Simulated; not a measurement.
# Y2F2Si2, a composed functional: a self-consistent calculation at fixed positions

Program: an electronic-structure code (development build), plane waves with its own PAW datasets. The cell is a known structure type with other elements put in, at an estimated volume. It was generated, and needn't be a real material.

## Input

Lengths are in Å, energies in eV and positions fractional. Keys for the starting density, mixing and convergence are left out.

```yaml
crystal:
  lattice:
    - [4.041408, 0.0, 0.0]
    - [-2.020704, 3.499963, 0.0]
    - [-2.020704, 1.166654, 6.701978]
  atoms:
    - { symbol: "Y", position: [0.2412, 0.7588, 0.7236] }
    - { symbol: "Y", position: [0.7588, 0.2412, 0.2764] }
    - { symbol: F, position: [0.372, 0.628, 0.116] }
    - { symbol: F, position: [0.628, 0.372, 0.884] }
    - { symbol: Si, position: [0.117, 0.883, 0.351] }
    - { symbol: Si, position: [0.883, 0.117, 0.649] }
kpoints:
  mp_grid: { grid: [5, 5, 3], shift: [0.5, 0.5, 0.5] }
magnetization:
  spin_polarized: false
scf:
  occupations: { method: fermi_dirac }
  lower_state_search: "off"
hamiltonian:
  pseudopotentials: { kind: paw }
  xc: { exchange: b88, correlation: pbe }
basis:
  ecutwfc: 420
```

## Result

- Free energy: -10618.5170 eV per cell, -1769.7528 eV per atom (its zero depends on the PAW datasets)
- Energy extrapolated to zero smearing: -10618.4715 eV per cell
- Valence electrons: 44
- k-points at the start of the run: 24
- Spin: not polarised

Electrons near each atom are the smooth valence density's integral over a sphere (radii in Å: Y 1.40, F 0.96, Si 1.40). The spheres may overlap, only waves up to 11 Å⁻¹ are summed, and the values aren't ionic charges.

| Atom | Electrons |
|---|---|
| Y 1 | 9.44 |
| Y 2 | 9.44 |
| F 3 | 6.68 |
| F 4 | 6.68 |
| Si 5 | 3.85 |
| Si 6 | 3.85 |

Long-wave Fourier components of the smooth valence density, as its integral over the cell times exp(-iG·r), in electrons:

| h k l | d, Å | Re | Im |
|---|---|---|---|
| 0 0 1 | 6.702 | 3.07 | 0.00 |
| 1 0 0 | 3.448 | -5.05 | 0.00 |
| 1 -1 -1 | 3.448 | -5.05 | 0.00 |
| 0 1 0 | 3.448 | -5.05 | 0.00 |
| 0 0 2 | 3.351 | -10.7 | 0.00 |
| 1 0 -1 | 3.305 | -11.8 | 0.00 |
| 1 -1 0 | 3.305 | -11.8 | 0.00 |
| 0 1 1 | 3.305 | -11.8 | 0.00 |
| 1 0 1 | 2.872 | -2.83 | 0.00 |
| 1 -1 -2 | 2.872 | -2.82 | 0.00 |
| 0 1 -1 | 2.872 | -2.83 | 0.00 |
| 0 1 2 | 2.640 | 7.69 | 0.00 |
| 1 0 -2 | 2.640 | 7.69 | 0.00 |
| 1 -1 1 | 2.640 | 7.69 | 0.00 |

This state isn't known to be the ground state.
